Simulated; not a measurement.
# Ir2Bi4Rh, r2SCAN: a self-consistent calculation at fixed positions

Program: an electronic-structure code (development build), plane waves with its own PAW datasets. The cell is a crystal's, with a point defect. It was generated, and needn't be a real material.

## Input

Lengths are in Å, energies in eV and positions fractional. Keys for the starting density, mixing and convergence are left out.

```yaml
crystal:
  lattice:
    - [6.250706, -0.057565, -0.040024]
    - [-0.066279, 6.994884, -0.040012]
    - [-0.022456, -0.019498, 3.542764]
  atoms:
    - { symbol: Ir, position: [0.995281, 0.99477, 0.013808] }
    - { symbol: Ir, position: [0.47702, 0.497092, 0.504771] }
    - { symbol: Bi, position: [0.161097, 0.370611, 0.978729] }
    - { symbol: Bi, position: [0.841623, 0.626942, 0.01469] }
    - { symbol: Bi, position: [0.671901, 0.135534, 0.48558] }
    - { symbol: Bi, position: [0.329272, 0.873982, 0.486694] }
    - { symbol: Rh, position: [0.59759, 0.930065, 0.028464] }
kpoints:
  mp_grid: { grid: [3, 3, 5], shift: [0.5, 0.0, 0.5] }
magnetization:
  spin_polarized: false
scf:
  occupations: { method: cold, width: 0.1186 }
  lower_state_search: "off"
hamiltonian:
  pseudopotentials: { kind: paw }
  xc: r2scan
basis:
  ecutwfc: 500
```

## Result

- Free energy: -79951.2169 eV per cell, -11421.6024 eV per atom (its zero depends on the PAW datasets)
- Energy extrapolated to zero smearing: -79951.2176 eV per cell
- Valence electrons: 111
- k-points at the start of the run: 23
- Spin: not polarised

Electrons near each atom are the smooth valence density's integral over a sphere (radii in Å: Ir 1.40, Bi 1.40, Rh 1.40). The spheres may overlap, only waves up to 11 Å⁻¹ are summed, and the values aren't ionic charges.

| Atom | Electrons |
|---|---|
| Ir 1 | 16.03 |
| Ir 2 | 15.86 |
| Bi 3 | 12.96 |
| Bi 4 | 13.00 |
| Bi 5 | 13.44 |
| Bi 6 | 13.20 |
| Rh 7 | 17.37 |

Long-wave Fourier components of the smooth valence density, as its integral over the cell times exp(-iG·r), in electrons:

| h k l | d, Å | Re | Im |
|---|---|---|---|
| 0 1 0 | 6.994 | 13.7 | 6.14 |
| 1 0 0 | 6.250 | -10.7 | 6.93 |
| 1 -1 0 | 4.704 | 3.80 | 13.2 |
| 1 1 0 | 4.617 | -1.45 | 5.27 |
| 0 0 1 | 3.542 | 11.9 | -4.08 |
| 0 2 0 | 3.497 | 28.5 | 10.5 |
| 0 1 -1 | 3.175 | 6.06 | 9.83 |
| 0 1 1 | 3.146 | 10.4 | 1.21 |
| 2 0 0 | 3.125 | 8.20 | -6.73 |
| 1 0 -1 | 3.099 | 25.1 | 6.75 |
| 1 -2 0 | 3.076 | -28.4 | 9.10 |
| 1 0 1 | 3.065 | 30.4 | 9.20 |
| 1 2 0 | 3.027 | 17.1 | -4.53 |
| 2 -1 0 | 2.873 | 17.3 | -13.0 |

This state isn't known to be the ground state.
